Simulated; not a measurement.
# HgF2, PBE: a self-consistent calculation at fixed positions

Program: an electronic-structure code (development build), plane waves with its own PAW datasets. The cell matches entry 1010580 of the Crystallography Open Database, at 1.012 times its volume per atom.

## Input

Lengths are in Å, energies in eV and positions fractional. Keys for the starting density, mixing and convergence are left out.

```yaml
crystal:
  lattice:
    - [0.0, 2.781431, 2.781431]
    - [2.781431, 0.0, 2.781431]
    - [2.781431, 2.781431, 0.0]
  atoms:
    - { symbol: Hg, position: [0.0, 0.0, 0.0] }
    - { symbol: F, position: [0.25, 0.25, 0.25] }
    - { symbol: F, position: [0.75, 0.75, 0.75] }
kpoints:
  mp_grid: { grid: [6, 6, 6], shift: [0.0, 0.0, 0.0] }
magnetization:
  spin_polarized: false
scf:
  occupations: { method: fermi_dirac }
  lower_state_search: "off"
hamiltonian:
  pseudopotentials: { kind: paw }
  xc: pbe
basis:
  ecutwfc: 420
```

## Result

- Free energy: -15428.7894 eV per cell, -5142.9298 eV per atom (its zero depends on the PAW datasets)
- Energy extrapolated to zero smearing: -15428.7890 eV per cell
- Valence electrons: 34
- k-points at the start of the run: 16
- Spin: not polarised

Electrons near each atom are the smooth valence density's integral over a sphere (radii in Å: Hg 1.40, F 0.96). The spheres may overlap, only waves up to 11 Å⁻¹ are summed, and the values aren't ionic charges.

| Atom | Electrons |
|---|---|
| Hg 1 | 18.28 |
| F 2 | 6.65 |
| F 3 | 6.65 |

Long-wave Fourier components of the smooth valence density, as its integral over the cell times exp(-iG·r), in electrons:

| h k l | d, Å | Re | Im |
|---|---|---|---|
| 0 0 1 | 3.212 | 13.2 | 0.00 |
| 0 1 0 | 3.212 | 13.2 | 0.00 |
| 1 0 0 | 3.212 | 13.2 | 0.00 |
| 1 1 1 | 3.212 | 13.2 | 0.00 |
| 0 1 1 | 2.781 | 1.22 | 0.00 |
| 1 0 1 | 2.781 | 1.22 | 0.00 |
| 1 1 0 | 2.781 | 1.22 | 0.00 |
| 0 1 -1 | 1.967 | 15.5 | 0.00 |
| 1 0 -1 | 1.967 | 15.5 | 0.00 |
| 1 1 2 | 1.967 | 15.5 | 0.00 |
| 1 2 1 | 1.967 | 15.5 | 0.00 |
| 1 -1 0 | 1.967 | 15.5 | 0.00 |
| 2 1 1 | 1.967 | 15.5 | 0.00 |
| 0 1 2 | 1.677 | 5.71 | 0.00 |

This state isn't known to be the ground state.
